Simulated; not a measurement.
# F2, a composed functional: a self-consistent calculation at fixed positions

Program: an electronic-structure code (development build), plane waves with its own PAW datasets. The system is an isolated atom, molecule or cluster in a periodic box.

## Input

Lengths are in Å, energies in eV and positions fractional. Keys for the starting density, mixing and convergence are left out.

```yaml
crystal:
  lattice:
    - [11.205942, 0.0, 0.0]
    - [0.0, 11.205942, 0.0]
    - [0.0, 0.0, 11.205942]
  atoms:
    - { symbol: F, position: [0.5, 0.5, 0.439631005], spin: 1.0 }
    - { symbol: F, position: [0.5, 0.5, 0.560368995], spin: 1.0 }
kpoints:
  mp_grid: { grid: [1, 1, 1], shift: [0.0, 0.0, 0.0] }
magnetization:
  spin_polarized: true
scf:
  occupations: { method: gaussian, width: 0.031 }
hamiltonian:
  pseudopotentials: { kind: paw }
  xc: { exchange: r2scan, correlation: pbesol }
basis:
  ecutwfc: 500
```

## Result

- Free energy: -1616.5896 eV per cell, -808.2948 eV per atom (its zero depends on the PAW datasets)
- Energy extrapolated to zero smearing: -1616.5896 eV per cell
- Valence electrons: 14
- k-points at the start of the run: 1
- Spin: collinear, with every site's spin moment under 0.01 μB

Electrons near each atom are the smooth valence density's integral over a sphere (radii in Å: F 0.96). The spheres may overlap, only waves up to 11 Å⁻¹ are summed, and the values aren't ionic charges.

| Atom | Electrons |
|---|---|
| F 1 | 6.74 |
| F 2 | 6.74 |

Long-wave Fourier components of the smooth valence density, as its integral over the cell times exp(-iG·r), in electrons:

| h k l | d, Å | Re | Im |
|---|---|---|---|
| 0 0 1 | 11.206 | -12.7 | 0.00 |
| 0 1 0 | 11.206 | -13.7 | 0.00 |
| 1 0 0 | 11.206 | -13.7 | 0.00 |
| 0 1 1 | 7.924 | 12.5 | 0.00 |
| 0 1 -1 | 7.924 | 12.5 | 0.00 |
| 1 0 1 | 7.924 | 12.5 | 0.00 |
| 1 0 -1 | 7.924 | 12.5 | 0.00 |
| 1 1 0 | 7.924 | 13.4 | 0.00 |
| 1 -1 0 | 7.924 | 13.4 | 0.00 |
| 1 1 1 | 6.470 | -12.2 | 0.00 |
| 1 1 -1 | 6.470 | -12.2 | 0.00 |
| 1 -1 1 | 6.470 | -12.2 | 0.00 |
| 1 -1 -1 | 6.470 | -12.2 | 0.00 |
| 0 0 2 | 5.603 | 9.36 | 0.00 |

This state isn't known to be the ground state.
